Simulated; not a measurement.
# SnYb2, a composed functional +U: a self-consistent calculation at fixed positions

Program: an electronic-structure code (development build), plane waves with its own PAW datasets. The cell is a crystal's, with a point defect. It was generated, and needn't be a real material.

## Input

Lengths are in Å, energies in eV and positions fractional. Keys for the starting density, mixing and convergence are left out.

```yaml
crystal:
  lattice:
    - [5.11578, 0.006905, -0.007921]
    - [0.006905, 5.062874, 0.000198]
    - [-0.007027, 0.000175, 4.47426]
  atoms:
    - { symbol: Sn, position: [0.96923, 0.97047, 0.970838] }
    - { symbol: Yb, position: [0.999718, 0.496306, 0.482806] }
    - { symbol: Yb, position: [0.497153, 0.979143, 0.546007] }
kpoints:
  mp_grid: { grid: [4, 4, 4], shift: [0.0, 0.0, 0.0] }
magnetization:
  spin_polarized: false
scf:
  occupations: { method: gaussian, width: 0.2609 }
hamiltonian:
  pseudopotentials: { kind: paw }
  xc:
    exchange: { pbe: { weight: 1.0, kappa: 0.65, mu: 0.2367 } }
    correlation: { pbe: { weight: 1.0, beta: 0.0579 } }
  hubbard:
    projectors: all-electron-ortho-atomic
    sites: [{ species: Yb, l: f, u_eff: 4.45 }]
basis:
  ecutwfc: 420
```

## Result

- Free energy: -33671.8566 eV per cell, -11223.9522 eV per atom (its zero depends on the PAW datasets)
- Energy extrapolated to zero smearing: -33671.8036 eV per cell
- Valence electrons: 62
- k-points at the start of the run: 36
- Spin: not polarised

Electrons near each atom are the smooth valence density's integral over a sphere (radii in Å: Sn 1.40, Yb 1.40). The spheres may overlap, only waves up to 11 Å⁻¹ are summed, and the values aren't ionic charges.

| Atom | Electrons |
|---|---|
| Sn 1 | 12.28 |
| Yb 2 | 22.05 |
| Yb 3 | 22.06 |

Eigenvalues of the Hubbard occupation matrices (for one spin):

- Yb 2 4f: 0.99 0.99 0.99 1.00 1.00 1.00 1.00
- Yb 3 4f: 0.99 0.99 0.99 1.00 1.00 1.00 1.00

Long-wave Fourier components of the smooth valence density, as its integral over the cell times exp(-iG·r), in electrons:

| h k l | d, Å | Re | Im |
|---|---|---|---|
| 1 0 0 | 5.116 | 11.3 | 1.89 |
| 0 1 0 | 5.063 | 11.0 | 4.32 |
| 0 0 1 | 4.474 | -27.8 | 5.49 |
| 1 1 0 | 3.603 | -27.3 | 0.35 |
| 1 -1 0 | 3.594 | -26.6 | 2.50 |
| 1 0 -1 | 3.373 | 8.16 | 7.24 |
| 1 0 1 | 3.363 | 7.68 | -3.31 |
| 0 1 1 | 3.353 | 8.30 | 8.26 |
| 0 1 -1 | 3.353 | 10.3 | -8.64 |
| 1 1 -1 | 2.809 | 37.7 | 6.91 |
| 1 -1 -1 | 2.805 | 38.9 | -0.61 |
| 1 1 1 | 2.804 | 37.9 | 3.96 |
| 1 -1 1 | 2.799 | 37.9 | -3.39 |
| 2 0 0 | 2.558 | 36.3 | 3.18 |

This state isn't known to be the ground state.
